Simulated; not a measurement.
# S2Mg, a composed functional: a self-consistent calculation at fixed positions

Program: an electronic-structure code (development build), plane waves with its own PAW datasets. The cell is a crystal's, with a point defect. It was generated, and needn't be a real material.

## Input

Lengths are in Å, energies in eV and positions fractional. Keys for the starting density, mixing and convergence are left out.

```yaml
crystal:
  lattice:
    - [-5.34548, 2.66183, 2.790442]
    - [2.587371, -0.015651, 2.635356]
    - [2.616461, 2.594012, -0.04474]
  atoms:
    - { symbol: S, position: [0.27774, 0.788081, 0.787403] }
    - { symbol: S, position: [0.795295, 0.210251, 0.387101] }
    - { symbol: Mg, position: [0.50613, 0.454397, 0.522042] }
kpoints:
  mp_grid: { grid: [2, 3, 4], shift: [0, 0, 0] }
magnetization:
  spin_polarized: false
scf:
  occupations: { method: methfessel_paxton, width: 0.2119 }
hamiltonian:
  pseudopotentials: { kind: paw }
  xc:
    exchange: hjs_pbesol
    correlation: pbesol
    exx: { coeff: 0.221, omega: 0.21 }
basis:
  ecutwfc: 420
```

## Result

The hybrid ran on the mesh above. Its free energy and density were then corrected to a 3×6×6 mesh, by adding the change that a PBEsol run showed between the two meshes.

- Free energy: -3694.5486 eV per cell, -1231.5162 eV per atom (its zero depends on the PAW datasets)
- Valence electrons: 22
- k-points at the start of the run: 14
- Spin: not polarised

Electrons near each atom are the smooth valence density's integral over a sphere (radii in Å: S 1.32, Mg 1.40). The spheres may overlap, only waves up to 11 Å⁻¹ are summed, and the values aren't ionic charges.

| Atom | Electrons |
|---|---|
| S 1 | 5.08 |
| S 2 | 4.91 |
| Mg 3 | 8.96 |

Long-wave Fourier components of the smooth valence density, as its integral over the cell times exp(-iG·r), in electrons:

| h k l | d, Å | Re | Im |
|---|---|---|---|
| 1 0 0 | 6.225 | -8.32 | 0.16 |
| 0 1 0 | 3.192 | -5.52 | -2.04 |
| 0 0 1 | 3.157 | -8.56 | 1.85 |
| 1 -1 -1 | 3.138 | -6.98 | 1.51 |
| 2 0 0 | 3.113 | 2.36 | 1.85 |
| 1 0 -1 | 3.071 | 2.24 | -0.90 |
| 1 -1 0 | 3.029 | 1.88 | -1.13 |
| 0 1 1 | 3.004 | 2.62 | 3.75 |
| 1 1 0 | 2.684 | 10.3 | 0.79 |
| 2 -1 -1 | 2.636 | 10.4 | -1.16 |
| 1 0 1 | 2.615 | 9.08 | -3.66 |
| 2 0 -1 | 2.475 | -5.66 | -0.30 |
| 2 -1 0 | 2.414 | -6.79 | 2.75 |
| 1 1 1 | 2.414 | -6.53 | -0.56 |

This state isn't known to be the ground state.
